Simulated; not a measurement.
# F4C2N2, a composed functional: a self-consistent calculation at fixed positions

Program: an electronic-structure code (development build), plane waves with its own PAW datasets. The cell is a known structure type with other elements put in, then strained and with its atoms displaced. It was generated, and needn't be a real material.

## Input

Lengths are in Å, energies in eV and positions fractional. Keys for the starting density, mixing and convergence are left out.

```yaml
crystal:
  lattice:
    - [3.983259, 2.466408, 0.000868]
    - [3.98061, -2.46213, 0.002753]
    - [-0.002025, 0.001702, -4.451872]
  atoms:
    - { symbol: F, position: [0.426515, 0.819452, 0.955553] }
    - { symbol: F, position: [0.593622, 0.177322, 0.4315] }
    - { symbol: F, position: [0.110208, 0.623245, 0.92951] }
    - { symbol: F, position: [0.820985, 0.400298, 0.42203] }
    - { symbol: C, position: [0.163067, 0.864949, 0.981232] }
    - { symbol: C, position: [0.855808, 0.122706, 0.475809] }
    - { symbol: "N", position: [0.921538, 0.051853, 0.817114] }
    - { symbol: "N", position: [0.117465, 0.885871, 0.272525] }
kpoints:
  mp_grid: { grid: [4, 4, 4], shift: [0.0, 0.0, 0.5] }
magnetization:
  spin_polarized: false
scf:
  occupations: { method: fermi_dirac }
  lower_state_search: "off"
hamiltonian:
  pseudopotentials: { kind: paw }
  xc:
    exchange: { pbe: { weight: 1.0, kappa: 0.564, mu: 0.1922 } }
    correlation: pbe
basis:
  ecutwfc: 420
```

## Result

- Free energy: -4465.7777 eV per cell, -558.2222 eV per atom (its zero depends on the PAW datasets)
- Energy extrapolated to zero smearing: -4465.7032 eV per cell
- Valence electrons: 46
- k-points at the start of the run: 32
- Spin: not polarised

Electrons near each atom are the smooth valence density's integral over a sphere (radii in Å: F 0.96, C 1.06, N 1.02). The spheres may overlap, only waves up to 11 Å⁻¹ are summed, and the values aren't ionic charges.

| Atom | Electrons |
|---|---|
| F 1 | 7.12 |
| F 2 | 7.14 |
| F 3 | 6.94 |
| F 4 | 7.00 |
| C 5 | 7.57 |
| C 6 | 6.67 |
| N 7 | 5.27 |
| N 8 | 5.30 |

Long-wave Fourier components of the smooth valence density, as its integral over the cell times exp(-iG·r), in electrons:

| h k l | d, Å | Re | Im |
|---|---|---|---|
| 0 0 1 | 4.452 | 1.56 | -1.61 |
| 1 0 0 | 4.193 | 6.40 | 1.29 |
| 0 1 0 | 4.189 | 6.55 | 2.28 |
| 1 1 0 | 3.982 | 14.5 | 0.48 |
| 1 0 1 | 3.053 | 4.16 | -13.3 |
| 0 1 -1 | 3.053 | 4.97 | 17.0 |
| 1 0 -1 | 3.052 | -0.52 | -16.1 |
| 0 1 1 | 3.049 | -2.27 | 17.8 |
| 1 1 -1 | 2.969 | 0.65 | 0.53 |
| 1 1 1 | 2.967 | -2.54 | -2.19 |
| 1 -1 0 | 2.464 | -15.3 | -2.78 |
| 2 1 0 | 2.338 | 7.11 | 2.82 |
| 1 2 0 | 2.336 | 9.55 | 0.60 |
| 0 0 2 | 2.226 | 10.5 | 16.0 |

This state isn't known to be the ground state.
